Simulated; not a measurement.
# CeB2Co3, PBE: a self-consistent calculation at fixed positions

Program: an electronic-structure code (development build), plane waves with its own PAW datasets. The cell is a known structure type with other elements put in, then strained and with its atoms displaced. It was generated, and needn't be a real material.

## Input

Lengths are in Å, energies in eV and positions fractional. Keys for the starting density, mixing and convergence are left out.

```yaml
crystal:
  lattice:
    - [5.205171, -0.038656, -0.006517]
    - [-2.636063, 4.531591, 0.034118]
    - [-0.003989, 0.021808, 3.217045]
  atoms:
    - { symbol: Ce, position: [0.006362, 0.944986, 0.94595] }
    - { symbol: B, position: [0.326754, 0.613793, 0.961453] }
    - { symbol: B, position: [0.622518, 0.333922, 0.885661] }
    - { symbol: Co, position: [0.546158, 0.027608, 0.548204] }
    - { symbol: Co, position: [0.480944, 0.503413, 0.473347] }
    - { symbol: Co, position: [0.035102, 0.567265, 0.463893] }
kpoints:
  mp_grid: { grid: [4, 4, 6], shift: [0.5, 0.0, 0.5] }
magnetization:
  spin_polarized: false
scf:
  occupations: { method: fermi_dirac }
  lower_state_search: "off"
hamiltonian:
  pseudopotentials: { kind: paw }
  xc: pbe
basis:
  ecutwfc: 420
```

## Result

- Free energy: -22266.7876 eV per cell, -3711.1313 eV per atom (its zero depends on the PAW datasets)
- Energy extrapolated to zero smearing: -22266.7052 eV per cell
- Valence electrons: 69
- k-points at the start of the run: 48
- Spin: not polarised

Electrons near each atom are the smooth valence density's integral over a sphere (radii in Å: Ce 1.40, B 1.15, Co 1.39). The spheres may overlap, only waves up to 11 Å⁻¹ are summed, and the values aren't ionic charges.

| Atom | Electrons |
|---|---|
| Ce 1 | 9.54 |
| B 2 | 2.88 |
| B 3 | 3.01 |
| Co 4 | 17.00 |
| Co 5 | 17.33 |
| Co 6 | 17.05 |

Long-wave Fourier components of the smooth valence density, as its integral over the cell times exp(-iG·r), in electrons:

| h k l | d, Å | Re | Im |
|---|---|---|---|
| 1 -1 0 | 4.538 | -8.44 | -2.09 |
| 0 1 0 | 4.512 | -9.17 | 5.99 |
| 1 0 0 | 4.480 | -9.28 | -1.49 |
| 0 0 1 | 3.217 | -30.6 | 1.99 |
| 0 1 1 | 2.636 | 14.7 | 6.49 |
| 1 -1 -1 | 2.635 | 13.2 | 0.39 |
| 1 -2 0 | 2.621 | -9.40 | 1.52 |
| 1 0 1 | 2.619 | 11.2 | -3.32 |
| 1 -1 1 | 2.613 | 13.6 | -3.62 |
| 1 0 -1 | 2.607 | 15.2 | 3.72 |
| 0 1 -1 | 2.603 | 10.9 | -10.2 |
| 2 -1 0 | 2.602 | -7.27 | -8.49 |
| 1 1 0 | 2.588 | -3.02 | 15.1 |
| 2 -2 0 | 2.269 | 30.5 | 3.10 |

This state isn't known to be the ground state.
